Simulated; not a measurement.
# LiBiTe6, a composed functional: a self-consistent calculation at fixed positions

Program: an electronic-structure code (development build), plane waves with its own PAW datasets. The cell is a known structure type with other elements put in, at an estimated volume. It was generated, and needn't be a real material.

## Input

Lengths are in Å, energies in eV and positions fractional. Keys for the starting density, mixing and convergence are left out.

```yaml
crystal:
  lattice:
    - [6.69382, 0.0, 0.0]
    - [-3.34691, 5.797021, 0.0]
    - [0.0, -3.864677, 6.024994]
  atoms:
    - { symbol: Li, position: [0.5, 0.0, 0.5] }
    - { symbol: Bi, position: [0.0, 0.0, 0.0] }
    - { symbol: Te, position: [0.399, 0.214, 0.24] }
    - { symbol: Te, position: [0.026, 0.425, 0.24] }
    - { symbol: Te, position: [0.815, 0.841, 0.24] }
    - { symbol: Te, position: [0.601, 0.786, 0.76] }
    - { symbol: Te, position: [0.974, 0.575, 0.76] }
    - { symbol: Te, position: [0.185, 0.159, 0.76] }
kpoints:
  mp_grid: { grid: [2, 2, 2], shift: [0, 0, 0] }
magnetization:
  spin_polarized: false
scf:
  occupations: { method: fermi_dirac, width: 0.0288 }
hamiltonian:
  pseudopotentials: { kind: paw }
  xc: { preset: r2scan0, exx: 0.054 }
basis:
  ecutwfc: 500
```

## Result

The hybrid ran on the mesh above. Its free energy and density were then corrected to a 3×4×3 mesh, by adding the change that an r2SCAN run showed between the two meshes.

- Free energy: -54572.6698 eV per cell, -6821.5837 eV per atom (its zero depends on the PAW datasets)
- Valence electrons: 114
- k-points at the start of the run: 4
- Spin: not polarised

Electrons near each atom are the smooth valence density's integral over a sphere (radii in Å: Li 1.40, Bi 1.40, Te 1.40). The spheres may overlap, only waves up to 11 Å⁻¹ are summed, and the values aren't ionic charges.

| Atom | Electrons |
|---|---|
| Li 1 | 2.40 |
| Bi 2 | 13.97 |
| Te 3 | 14.22 |
| Te 4 | 14.22 |
| Te 5 | 14.22 |
| Te 6 | 14.22 |
| Te 7 | 14.22 |
| Te 8 | 14.22 |

Long-wave Fourier components of the smooth valence density, as its integral over the cell times exp(-iG·r), in electrons:

| h k l | d, Å | Re | Im |
|---|---|---|---|
| 0 0 1 | 6.025 | 15.1 | 0.00 |
| 0 1 -1 | 5.520 | 25.0 | 0.00 |
| 1 0 0 | 5.520 | 25.0 | 0.00 |
| 1 -1 0 | 5.520 | 25.0 | 0.00 |
| 0 1 0 | 4.880 | 10.4 | 0.00 |
| 1 0 -1 | 4.880 | 10.3 | 0.00 |
| 1 -1 1 | 4.880 | 10.3 | 0.00 |
| 0 1 -2 | 3.564 | 15.4 | 0.00 |
| 1 0 1 | 3.564 | 15.4 | 0.00 |
| 1 -1 -1 | 3.564 | 15.4 | 0.00 |
| 2 -1 0 | 3.347 | -16.4 | 0.00 |
| 1 1 -1 | 3.347 | -16.4 | 0.00 |
| 1 -2 1 | 3.347 | -16.4 | 0.00 |
| 0 1 1 | 3.067 | -5.22 | 0.00 |

This state isn't known to be the ground state.
